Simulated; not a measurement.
# Se4SnCdCu2, PBE: a self-consistent calculation at fixed positions

Program: an electronic-structure code (development build), plane waves with its own PAW datasets. The cell is strained, with displaced atoms. It was generated, and needn't be a real material.

## Input

Lengths are in Å, energies in eV and positions fractional. Keys for the starting density, mixing and convergence are left out.

```yaml
crystal:
  lattice:
    - [-0.013901, 5.861472, 0.030904]
    - [5.905463, -0.013901, -0.016635]
    - [2.96204, 2.893579, -5.750453]
  atoms:
    - { symbol: Se, position: [0.396178, 0.400438, 0.727389] }
    - { symbol: Se, position: [0.593973, 0.129329, 0.274108] }
    - { symbol: Se, position: [0.86545, 0.907564, 0.73502] }
    - { symbol: Se, position: [0.140935, 0.59262, 0.286666] }
    - { symbol: Sn, position: [0.502627, 0.488226, 0.99005] }
    - { symbol: Cd, position: [0.022911, 0.00036, 0.000896] }
    - { symbol: Cu, position: [0.763638, 0.254408, 0.494813], spin: 1, spin_axis: [-0.93137, 0.08716, -0.35349] }
    - { symbol: Cu, position: [0.27669, 0.760332, 0.487339], spin: 1, spin_axis: [0.12207, 0.04004, -0.99171] }
kpoints:
  mp_grid: { grid: [4, 4, 3], shift: [0.0, 0.0, 0.5] }
magnetization:
  noncollinear: true
  spin_orbit: false
scf:
  occupations: { method: fermi_dirac }
hamiltonian:
  pseudopotentials: { kind: paw }
  xc: pbe
basis:
  ecutwfc: 420
```

## Result

- Free energy: -49407.7685 eV per cell, -6175.9711 eV per atom (its zero depends on the PAW datasets)
- Energy extrapolated to zero smearing: -49407.7650 eV per cell
- Valence electrons: 136
- k-points at the start of the run: 26
- Spin: spinor wavefunctions, with every site's spin moment under 0.01 μB

Electrons near each atom are the smooth valence density's integral over a sphere (radii in Å: Se 1.40, Sn 1.40, Cd 1.40, Cu 1.40). The spheres may overlap, only waves up to 11 Å⁻¹ are summed, and the values aren't ionic charges.

| Atom | Electrons |
|---|---|
| Se 1 | 15.20 |
| Se 2 | 15.15 |
| Se 3 | 15.07 |
| Se 4 | 15.11 |
| Sn 5 | 12.36 |
| Cd 6 | 18.69 |
| Cu 7 | 18.59 |
| Cu 8 | 18.57 |

Long-wave Fourier components of the smooth valence density, as its integral over the cell times exp(-iG·r), in electrons:

| h k l | d, Å | Re | Im |
|---|---|---|---|
| 0 0 1 | 5.757 | -14.4 | -1.02 |
| 0 1 1 | 5.267 | 5.86 | 0.85 |
| 1 0 0 | 5.246 | -0.18 | -3.14 |
| 0 1 0 | 5.243 | 4.96 | -3.83 |
| 1 0 1 | 5.201 | 1.96 | -0.49 |
| 1 -1 0 | 4.170 | -6.38 | 4.20 |
| 1 1 1 | 4.150 | -6.73 | 3.79 |
| 1 -1 -1 | 3.396 | 57.5 | -53.3 |
| 1 1 0 | 3.372 | 55.1 | 39.0 |
| 1 1 2 | 3.361 | 48.2 | -48.3 |
| 1 -1 1 | 3.359 | 52.6 | 41.0 |
| 1 0 -1 | 3.227 | 11.6 | -1.28 |
| 0 1 2 | 3.226 | 4.45 | -0.49 |
| 0 1 -1 | 3.210 | 7.35 | -1.61 |

This state isn't known to be the ground state.
